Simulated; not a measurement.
# Tb2Mn4, PBE: a self-consistent calculation at fixed positions

Program: an electronic-structure code (development build), plane waves with its own PAW datasets. The cell is disordered. It was generated, and needn't be a real material.

## Input

Lengths are in Å, energies in eV and positions fractional. Keys for the starting density, mixing and convergence are left out.

```yaml
crystal:
  lattice:
    - [5.436774, 0.064262, 0.038559]
    - [0.089805, 4.755424, -0.31692]
    - [-1.291242, -0.406258, 4.615925]
  atoms:
    - { symbol: Tb, position: [0.33188, 0.406349, 0.48734] }
    - { symbol: Tb, position: [0.848822, 0.727991, 0.644801] }
    - { symbol: Mn, position: [0.096911, 0.875151, 0.250175] }
    - { symbol: Mn, position: [0.243062, 0.125459, 0.913148] }
    - { symbol: Mn, position: [0.773804, 0.27394, 0.922947] }
    - { symbol: Mn, position: [0.478985, 0.677974, 0.07566] }
kpoints:
  mp_grid: { grid: [4, 4, 4], shift: [0.5, 0.0, 0.5] }
magnetization:
  spin_polarized: false
scf:
  occupations: { method: fermi_dirac }
  lower_state_search: "off"
hamiltonian:
  pseudopotentials: { kind: paw }
  xc: pbe
basis:
  ecutwfc: 420
```

## Result

- Free energy: -35467.0645 eV per cell, -5911.1774 eV per atom (its zero depends on the PAW datasets)
- Energy extrapolated to zero smearing: -35466.2886 eV per cell
- Valence electrons: 98
- k-points at the start of the run: 32
- Spin: not polarised

Electrons near each atom are the smooth valence density's integral over a sphere (radii in Å: Tb 1.40, Mn 1.40). The spheres may overlap, only waves up to 11 Å⁻¹ are summed, and the values aren't ionic charges.

| Atom | Electrons |
|---|---|
| Tb 1 | 17.11 |
| Tb 2 | 17.05 |
| Mn 3 | 14.43 |
| Mn 4 | 14.44 |
| Mn 5 | 14.26 |
| Mn 6 | 14.38 |

Long-wave Fourier components of the smooth valence density, as its integral over the cell times exp(-iG·r), in electrons:

| h k l | d, Å | Re | Im |
|---|---|---|---|
| 1 0 0 | 5.246 | 1.68 | -10.3 |
| 0 1 0 | 4.710 | -4.11 | 5.39 |
| 0 0 1 | 4.589 | 9.23 | 4.62 |
| 1 0 -1 | 4.012 | 10.2 | 0.31 |
| 0 1 -1 | 3.566 | 1.42 | -5.51 |
| 1 -1 0 | 3.523 | 23.7 | -11.2 |
| 1 1 0 | 3.487 | 8.23 | -0.24 |
| 1 1 -1 | 3.260 | 16.0 | -12.5 |
| 1 0 1 | 3.078 | -20.4 | 6.34 |
| 0 1 1 | 3.064 | 22.3 | -10.5 |
| 1 -1 -1 | 2.883 | -19.3 | 0.76 |
| 1 -1 1 | 2.713 | -9.69 | 3.81 |
| 2 0 0 | 2.623 | -14.8 | 14.3 |
| 2 0 -1 | 2.587 | 15.0 | 7.63 |

This state isn't known to be the ground state.
